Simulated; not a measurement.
# HgSe, PBE: a self-consistent calculation at fixed positions

Program: an electronic-structure code (development build), plane waves with its own PAW datasets. The system is an isolated atom, molecule or cluster in a periodic box.

## Input

Lengths are in Å, energies in eV and positions fractional. Keys for the starting density, mixing and convergence are left out.

```yaml
crystal:
  lattice:
    - [9.079067, 0.0, 0.0]
    - [0.0, 11.481755, 0.0]
    - [0.0, 0.0, 10.426218]
  atoms:
    - { symbol: Hg, position: [0.989369, 0.3846, 0.877925] }
    - { symbol: Se, position: [0.80471, 0.14884, 0.746403] }
kpoints:
  mp_grid: { grid: [1, 1, 1], shift: [0.0, 0.0, 0.0] }
magnetization:
  spin_polarized: false
scf:
  occupations: { method: fermi_dirac }
  lower_state_search: "off"
hamiltonian:
  pseudopotentials: { kind: paw }
  xc: pbe
basis:
  ecutwfc: 420
```

## Result

- Free energy: -19279.5206 eV per cell, -9639.7603 eV per atom (its zero depends on the PAW datasets)
- Energy extrapolated to zero smearing: -19279.3355 eV per cell
- Valence electrons: 36
- k-points at the start of the run: 1
- Spin: not polarised

Electrons near each atom are the smooth valence density's integral over a sphere (radii in Å: Hg 1.40, Se 1.40). The spheres may overlap, only waves up to 11 Å⁻¹ are summed, and the values aren't ionic charges.

| Atom | Electrons |
|---|---|
| Hg 1 | 18.42 |
| Se 2 | 14.49 |

Long-wave Fourier components of the smooth valence density, as its integral over the cell times exp(-iG·r), in electrons:

| h k l | d, Å | Re | Im |
|---|---|---|---|
| 0 1 0 | 11.482 | -5.12 | -25.3 |
| 0 0 1 | 10.426 | 13.4 | 28.7 |
| 1 0 0 | 9.079 | 23.9 | 15.6 |
| 0 1 1 | 7.719 | 10.4 | -9.19 |
| 0 1 -1 | 7.719 | -30.6 | -7.82 |
| 1 1 0 | 7.122 | 1.44 | -8.68 |
| 1 -1 0 | 7.122 | -22.6 | 23.4 |
| 1 0 1 | 6.847 | -1.82 | 18.0 |
| 1 0 -1 | 6.847 | 27.5 | -16.9 |
| 1 1 1 | 5.881 | -4.59 | -3.84 |
| 1 1 -1 | 5.881 | -13.7 | -14.1 |
| 1 -1 1 | 5.881 | -29.0 | -10.1 |
| 1 -1 -1 | 5.881 | 9.44 | 24.9 |
| 0 2 0 | 5.741 | -2.13 | 3.66 |

This state isn't known to be the ground state.
